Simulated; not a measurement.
# GaSb, r2SCAN0: a self-consistent calculation at fixed positions

Program: an electronic-structure code (development build), plane waves with its own PAW datasets. The cell is a known structure type with other elements put in, then strained and with its atoms displaced. It was generated, and needn't be a real material.

## Input

Lengths are in Å, energies in eV and positions fractional. Keys for the starting density, mixing and convergence are left out.

```yaml
crystal:
  lattice:
    - [-0.114053, 2.944474, 3.05073]
    - [2.969106, -0.124584, 3.06126]
    - [2.899825, 2.885723, -0.055302]
  atoms:
    - { symbol: Ga, position: [0.976698, 0.024176, 0.994243] }
    - { symbol: Sb, position: [0.243253, 0.257806, 0.250025] }
kpoints:
  mp_grid: { grid: [3, 3, 3], shift: [0, 0, 0] }
magnetization:
  spin_polarized: false
scf:
  occupations: { method: fermi_dirac }
hamiltonian:
  pseudopotentials: { kind: paw }
  xc: r2scan0
basis:
  ecutwfc: 500
```

## Result

The hybrid ran on the mesh above. Its free energy and density were then corrected to a 5×5×5 mesh, by adding the change that an r2SCAN run showed between the two meshes.

- Free energy: -10288.6212 eV per cell, -5144.3106 eV per atom (its zero depends on the PAW datasets)
- Valence electrons: 28
- k-points at the start of the run: 14
- Spin: not polarised

Electrons near each atom are the smooth valence density's integral over a sphere (radii in Å: Ga 1.40, Sb 1.40). The spheres may overlap, only waves up to 11 Å⁻¹ are summed, and the values aren't ionic charges.

| Atom | Electrons |
|---|---|
| Ga 1 | 12.14 |
| Sb 2 | 13.32 |

Long-wave Fourier components of the smooth valence density, as its integral over the cell times exp(-iG·r), in electrons:

| h k l | d, Å | Re | Im |
|---|---|---|---|
| 0 1 0 | 3.563 | 9.28 | -11.6 |
| 1 0 0 | 3.546 | 10.2 | -8.68 |
| 0 0 1 | 3.450 | 9.74 | -9.58 |
| 1 1 1 | 3.368 | 9.70 | 10.0 |
| 1 1 0 | 3.083 | 0.10 | -0.01 |
| 0 1 1 | 2.987 | 0.14 | -0.62 |
| 1 0 1 | 2.973 | 0.06 | 1.25 |
| 1 -1 0 | 2.175 | 13.5 | 2.78 |
| 0 1 -1 | 2.164 | 13.6 | -1.71 |
| 1 0 -1 | 2.162 | 13.7 | 1.08 |
| 1 2 1 | 2.128 | 13.5 | -1.25 |
| 2 1 1 | 2.116 | 13.3 | 1.49 |
| 1 1 2 | 2.045 | 13.0 | 0.42 |
| 1 2 0 | 1.862 | 6.72 | 4.23 |

This state isn't known to be the ground state.
